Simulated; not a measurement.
# S4Ag3Ti, r2SCAN: a self-consistent calculation at fixed positions

Program: an electronic-structure code (development build), plane waves with its own PAW datasets. The cell is a known structure type with other elements put in, at an estimated volume. It was generated, and needn't be a real material.

## Input

Lengths are in Å, energies in eV and positions fractional. Keys for the starting density, mixing and convergence are left out.

```yaml
crystal:
  lattice:
    - [-3.646102, 3.646102, 3.646102]
    - [3.646102, -3.646102, 3.646102]
    - [3.646102, 3.646102, -3.646102]
  atoms:
    - { symbol: S, position: [0.36, 0.36, 0.36] }
    - { symbol: S, position: [0.64, 0.0, 0.0] }
    - { symbol: S, position: [0.0, 0.0, 0.64] }
    - { symbol: S, position: [0.0, 0.64, 0.0] }
    - { symbol: Ag, position: [0.0, 0.5, 0.5] }
    - { symbol: Ag, position: [0.5, 0.0, 0.5] }
    - { symbol: Ag, position: [0.5, 0.5, 0.0] }
    - { symbol: Ti, position: [0.0, 0.0, 0.0] }
kpoints:
  mp_grid: { grid: [4, 4, 4], shift: [0.5, 0.5, 0.5] }
magnetization:
  spin_polarized: false
scf:
  occupations: { method: fermi_dirac }
  lower_state_search: "off"
hamiltonian:
  pseudopotentials: { kind: paw }
  xc: r2scan
basis:
  ecutwfc: 500
```

## Result

- Free energy: -28941.8884 eV per cell, -3617.7360 eV per atom (its zero depends on the PAW datasets)
- Energy extrapolated to zero smearing: -28941.7986 eV per cell
- Valence electrons: 93
- k-points at the start of the run: 6
- Spin: not polarised

Electrons near each atom are the smooth valence density's integral over a sphere (radii in Å: S 1.32, Ag 1.40, Ti 1.40). The spheres may overlap, only waves up to 11 Å⁻¹ are summed, and the values aren't ionic charges.

| Atom | Electrons |
|---|---|
| S 1 | 5.23 |
| S 2 | 5.23 |
| S 3 | 5.23 |
| S 4 | 5.23 |
| Ag 5 | 17.72 |
| Ag 6 | 17.72 |
| Ag 7 | 17.72 |
| Ti 8 | 11.20 |

Long-wave Fourier components of the smooth valence density, as its integral over the cell times exp(-iG·r), in electrons:

| h k l | d, Å | Re | Im |
|---|---|---|---|
| 0 0 1 | 5.156 | -3.20 | 0.00 |
| 0 1 0 | 5.156 | -3.20 | 0.00 |
| 0 1 -1 | 5.156 | -3.20 | 0.00 |
| 1 0 0 | 5.156 | -3.20 | 0.00 |
| 1 0 -1 | 5.156 | -3.20 | 0.00 |
| 1 -1 0 | 5.156 | -3.20 | 0.00 |
| 1 1 -1 | 3.646 | 42.1 | 0.00 |
| 1 -1 1 | 3.646 | 42.1 | 0.00 |
| 1 -1 -1 | 3.646 | 42.1 | 0.00 |
| 0 1 1 | 2.977 | -6.63 | 6.54 |
| 0 1 -2 | 2.977 | -6.63 | 6.54 |
| 0 2 -1 | 2.977 | -6.63 | -6.54 |
| 1 0 1 | 2.977 | -6.63 | 6.54 |
| 1 0 -2 | 2.977 | -6.63 | 6.54 |

This state isn't known to be the ground state.
